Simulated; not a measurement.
# ErSi2, a composed functional: a self-consistent calculation at fixed positions

Program: an electronic-structure code (development build), plane waves with its own PAW datasets. The cell is a known structure type with other elements put in, then strained and with its atoms displaced. It was generated, and needn't be a real material.

## Input

Lengths are in Å, energies in eV and positions fractional. Keys for the starting density, mixing and convergence are left out.

```yaml
crystal:
  lattice:
    - [3.648602, 0.028413, 0.034261]
    - [-1.799694, 3.196468, -0.003887]
    - [0.037002, 0.016515, 3.900401]
  atoms:
    - { symbol: Er, position: [0.097612, 0.059243, 0.979773] }
    - { symbol: Si, position: [0.260193, 0.622053, 0.520066] }
    - { symbol: Si, position: [0.67206, 0.35557, 0.520439] }
kpoints:
  mp_grid: { grid: [6, 6, 5], shift: [0.0, 0.0, 0.0] }
magnetization:
  spin_polarized: false
scf:
  occupations: { method: fermi_dirac }
  lower_state_search: standard
hamiltonian:
  pseudopotentials: { kind: paw }
  xc: { exchange: r2scan, correlation: pbesol }
basis:
  ecutwfc: 500
```

## Result

- Free energy: -13389.5324 eV per cell, -4463.1775 eV per atom (its zero depends on the PAW datasets)
- Energy extrapolated to zero smearing: -13389.3784 eV per cell
- Valence electrons: 30
- k-points at the start of the run: 92
- Spin: not polarised

Electrons near each atom are the smooth valence density's integral over a sphere (radii in Å: Er 1.40, Si 1.40). The spheres may overlap, only waves up to 11 Å⁻¹ are summed, and the values aren't ionic charges.

| Atom | Electrons |
|---|---|
| Er 1 | 20.39 |
| Si 2 | 4.48 |
| Si 3 | 4.46 |

Long-wave Fourier components of the smooth valence density, as its integral over the cell times exp(-iG·r), in electrons:

| h k l | d, Å | Re | Im |
|---|---|---|---|
| 0 0 1 | 3.900 | 12.8 | 2.68 |
| 0 1 0 | 3.210 | 12.2 | -5.70 |
| 1 0 0 | 3.193 | 11.7 | -8.94 |
| 1 -1 0 | 3.151 | 13.2 | -3.82 |
| 1 0 1 | 2.496 | 11.5 | -5.91 |
| 0 1 1 | 2.489 | 13.1 | -3.09 |
| 0 1 -1 | 2.469 | 11.8 | -5.84 |
| 1 -1 1 | 2.466 | 13.1 | -1.41 |
| 1 0 -1 | 2.446 | 9.33 | -8.30 |
| 1 -1 -1 | 2.436 | 12.1 | -4.30 |
| 0 0 2 | 1.950 | 9.49 | 2.45 |
| 1 1 0 | 1.858 | 4.92 | -7.84 |
| 1 -2 0 | 1.834 | 8.84 | 1.17 |
| 2 -1 0 | 1.824 | 5.64 | -7.00 |

This state isn't known to be the ground state.
